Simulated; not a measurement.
# Rb2FeLiAg6, PBE +U: a self-consistent calculation at fixed positions

Program: an electronic-structure code (development build), plane waves with its own PAW datasets. The cell is a known structure type with other elements put in, at an estimated volume. It was generated, and needn't be a real material.

## Input

Lengths are in Å, energies in eV and positions fractional. Keys for the starting density, mixing and convergence are left out.

```yaml
crystal:
  lattice:
    - [0.0, 4.57035762, 4.57035762]
    - [4.57035762, 0.0, 4.57035762]
    - [4.57035762, 4.57035762, 0.0]
  atoms:
    - { symbol: Rb, position: [0.25, 0.25, 0.25] }
    - { symbol: Rb, position: [0.75, 0.75, 0.75] }
    - { symbol: Fe, position: [0.0, 0.0, 0.0], spin: -1.81 }
    - { symbol: Li, position: [0.5, 0.5, 0.5] }
    - { symbol: Ag, position: [0.765, 0.235, 0.235] }
    - { symbol: Ag, position: [0.235, 0.765, 0.235] }
    - { symbol: Ag, position: [0.235, 0.765, 0.765] }
    - { symbol: Ag, position: [0.765, 0.235, 0.765] }
    - { symbol: Ag, position: [0.235, 0.235, 0.765] }
    - { symbol: Ag, position: [0.765, 0.765, 0.235] }
kpoints:
  mp_grid: { grid: [4, 4, 4], shift: [0.0, 0.0, 0.0] }
magnetization:
  spin_polarized: true
scf:
  occupations: { method: gaussian, width: 0.18 }
  lower_state_search: "off"
hamiltonian:
  pseudopotentials: { kind: paw }
  xc: pbe
  hubbard:
    projectors: all-electron-ortho-atomic
    sites: [{ species: Fe, l: d, u: 6.53, j: 0.78 }]
basis:
  ecutwfc: 420
```

## Result

- Free energy: -56750.9075 eV per cell, -5675.0907 eV per atom (its zero depends on the PAW datasets)
- Valence electrons: 151
- Spin: collinear
- Total spin moment of the cell: about -2.9 μB

Electrons near each atom are the smooth valence density's integral over a sphere (radii in Å: Rb 1.40, Fe 1.40, Li 1.40, Ag 1.40). The spheres may overlap, only waves up to 11 Å⁻¹ are summed, and the values aren't ionic charges. The spin moments are the program's own, from other spheres that don't overlap.

| Atom | Electrons | Spin moment, μB |
|---|---|---|
| Rb 1 | 7.58 | 0.01 |
| Rb 2 | 7.58 | 0.01 |
| Fe 3 | 17.60 | -2.46 |
| Li 4 | 3.43 | 0.01 |
| Ag 5 | 18.31 | -0.04 |
| Ag 6 | 18.31 | -0.04 |
| Ag 7 | 18.31 | -0.04 |
| Ag 8 | 18.31 | -0.04 |
| Ag 9 | 18.31 | -0.04 |
| Ag 10 | 18.31 | -0.04 |

Eigenvalues of the Hubbard occupation matrices (spin up; spin down):

- Fe 3 3d: 0.07 0.07 0.07 0.93 0.93; 0.95 0.95 0.99 0.99 0.99

Long-wave Fourier components of the smooth valence density, as its integral over the cell times exp(-iG·r), in electrons:

| h k l | d, Å | Re | Im |
|---|---|---|---|
| 0 0 1 | 5.277 | 21.0 | 0.00 |
| 0 1 0 | 5.277 | 21.0 | 0.00 |
| 1 0 0 | 5.277 | 21.0 | 0.00 |
| 1 1 1 | 5.277 | 21.0 | 0.00 |
| 0 1 1 | 4.570 | 35.7 | 0.00 |
| 1 0 1 | 4.570 | 35.7 | 0.00 |
| 1 1 0 | 4.570 | 35.7 | 0.00 |
| 0 1 -1 | 3.232 | -2.64 | 0.00 |
| 1 0 -1 | 3.232 | -2.64 | 0.00 |
| 1 1 2 | 3.232 | -2.64 | 0.00 |
| 1 2 1 | 3.232 | -2.64 | 0.00 |
| 1 -1 0 | 3.232 | -2.64 | 0.00 |
| 2 1 1 | 3.232 | -2.64 | 0.00 |
| 0 1 2 | 2.756 | 6.97 | 0.00 |

This state isn't known to be the ground state.
